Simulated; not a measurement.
# Li2BF8Hf, LDA: a self-consistent calculation at fixed positions

Program: an electronic-structure code (development build), plane waves with its own PAW datasets. The cell is a known structure type with other elements put in, at an estimated volume. It was generated, and needn't be a real material.

## Input

Lengths are in Å, energies in eV and positions fractional. Keys for the starting density, mixing and convergence are left out.

```yaml
crystal:
  lattice:
    - [0.0, 4.824124, 0.0]
    - [4.824124, 0.0, 0.0]
    - [2.412062, 2.412062, -4.971598]
  atoms:
    - { symbol: Li, position: [0.5, 0.5, 0.0] }
    - { symbol: B, position: [0.0, 0.0, 0.0] }
    - { symbol: F, position: [0.557, 0.6979, 0.1796] }
    - { symbol: F, position: [0.3021, 0.7366, 0.8204] }
    - { symbol: F, position: [0.2634, 0.1225, 0.1796] }
    - { symbol: F, position: [0.8775, 0.443, 0.8204] }
    - { symbol: F, position: [0.0072, 0.609, 0.3592] }
    - { symbol: F, position: [0.391, 0.3664, 0.6408] }
    - { symbol: F, position: [0.6336, 0.0318, 0.3592] }
    - { symbol: F, position: [0.9682, 0.9928, 0.6408] }
    - { symbol: Hf, position: [0.25, 0.75, 0.5] }
    - { symbol: Li, position: [0.75, 0.25, 0.5] }
kpoints:
  mp_grid: { grid: [4, 4, 4], shift: [0.0, 0.0, 0.5] }
magnetization:
  spin_polarized: false
scf:
  occupations: { method: fermi_dirac }
  lower_state_search: "off"
hamiltonian:
  pseudopotentials: { kind: paw }
  xc: lda
basis:
  ecutwfc: 420
```

## Result

- Free energy: -22388.0989 eV per cell, -1865.6749 eV per atom (its zero depends on the PAW datasets)
- Energy extrapolated to zero smearing: -22388.0331 eV per cell
- Valence electrons: 91
- k-points at the start of the run: 12
- Spin: not polarised

Electrons near each atom are the smooth valence density's integral over a sphere (radii in Å: Li 1.40, B 1.15, F 0.96, Hf 1.40). The spheres may overlap, only waves up to 11 Å⁻¹ are summed, and the values aren't ionic charges.

| Atom | Electrons |
|---|---|
| Li 1 | 4.74 |
| B 2 | 1.71 |
| F 3 | 6.73 |
| F 4 | 6.73 |
| F 5 | 6.73 |
| F 6 | 6.73 |
| F 7 | 6.76 |
| F 8 | 6.76 |
| F 9 | 6.76 |
| F 10 | 6.76 |
| Hf 11 | 25.21 |
| Li 12 | 4.70 |

Long-wave Fourier components of the smooth valence density, as its integral over the cell times exp(-iG·r), in electrons:

| h k l | d, Å | Re | Im |
|---|---|---|---|
| 0 0 1 | 4.972 | -25.1 | 0.00 |
| 0 1 0 | 4.340 | -1.14 | 22.5 |
| 1 0 0 | 4.340 | -1.14 | -22.5 |
| 0 1 1 | 4.340 | -1.14 | -22.5 |
| 1 0 1 | 4.340 | -1.14 | 22.5 |
| 1 1 1 | 3.411 | -18.6 | 0.00 |
| 1 -1 0 | 3.411 | -18.6 | 0.00 |
| 1 1 0 | 2.813 | 18.6 | -0.16 |
| 1 -1 1 | 2.813 | 18.6 | -0.16 |
| 1 -1 -1 | 2.813 | 18.6 | 0.16 |
| 1 1 2 | 2.813 | 18.6 | 0.16 |
| 0 1 -1 | 2.732 | -6.86 | -5.49 |
| 1 0 -1 | 2.732 | -6.86 | 5.49 |
| 0 1 2 | 2.732 | -6.86 | 5.49 |

This state isn't known to be the ground state.
